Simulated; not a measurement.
# SnHgK2Se4, r2SCAN: a self-consistent calculation at fixed positions

Program: an electronic-structure code (development build), plane waves with its own PAW datasets. The cell is a known structure type with other elements put in, at an estimated volume, with no exact symmetry. It was generated, and needn't be a real material.

## Input

Lengths are in Å, energies in eV and positions fractional. Keys for the starting density, mixing and convergence are left out.

```yaml
crystal:
  lattice:
    - [-4.13329196, 3.90675821, 3.56084928]
    - [3.97543209, -3.88604844, 3.35354291]
    - [4.25139137, 4.00414786, -3.53680734]
  atoms:
    - { symbol: Sn, position: [0.514522, 0.524811, 0.030771] }
    - { symbol: Hg, position: [0.028043, 0.0187, 0.017866] }
    - { symbol: K, position: [0.472127, 0.997505, 0.49875] }
    - { symbol: K, position: [0.010905, 0.475129, 0.493302] }
    - { symbol: Se, position: [0.539347, 0.559187, 0.649484] }
    - { symbol: Se, position: [0.439013, 0.068235, 0.005694] }
    - { symbol: Se, position: [0.933479, 0.917692, 0.327539] }
    - { symbol: Se, position: [0.109084, 0.448921, 0.99033] }
kpoints:
  mp_grid: { grid: [4, 4, 3], shift: [0.5, 0.0, 0.0] }
magnetization:
  spin_polarized: false
scf:
  occupations: { method: fermi_dirac }
  lower_state_search: "off"
hamiltonian:
  pseudopotentials: { kind: paw }
  xc: r2scan
basis:
  ecutwfc: 500
```

## Result

- Free energy: -44870.2457 eV per cell, -5608.7807 eV per atom (its zero depends on the PAW datasets)
- Energy extrapolated to zero smearing: -44870.2457 eV per cell
- Valence electrons: 116
- k-points at the start of the run: 24
- Spin: not polarised

Electrons near each atom are the smooth valence density's integral over a sphere (radii in Å: Sn 1.40, Hg 1.40, K 1.40, Se 1.40). The spheres may overlap, only waves up to 11 Å⁻¹ are summed, and the values aren't ionic charges.

| Atom | Electrons |
|---|---|
| Sn 1 | 12.27 |
| Hg 2 | 18.62 |
| K 3 | 7.84 |
| K 4 | 7.86 |
| Se 5 | 14.99 |
| Se 6 | 14.98 |
| Se 7 | 15.16 |
| Se 8 | 15.10 |

Long-wave Fourier components of the smooth valence density, as its integral over the cell times exp(-iG·r), in electrons:

| h k l | d, Å | Re | Im |
|---|---|---|---|
| 0 0 1 | 5.784 | 27.4 | -5.20 |
| 1 -1 0 | 5.616 | 25.3 | 2.23 |
| 1 0 -1 | 5.410 | 2.90 | 2.18 |
| 1 0 0 | 5.221 | 2.53 | -8.65 |
| 0 1 -1 | 5.185 | 5.09 | 6.31 |
| 0 1 0 | 5.174 | 4.29 | 0.54 |
| 1 -1 -1 | 4.109 | 11.4 | 4.83 |
| 1 -1 1 | 3.954 | 4.47 | -3.77 |
| 1 1 -1 | 3.454 | -12.1 | 1.36 |
| 1 0 -2 | 3.307 | 1.38 | -40.0 |
| 2 -1 -1 | 3.252 | 10.2 | 31.9 |
| 0 1 -2 | 3.214 | 2.65 | -30.0 |
| 0 1 1 | 3.206 | 7.57 | -30.9 |
| 1 0 1 | 3.179 | 6.36 | -32.5 |

This state isn't known to be the ground state.
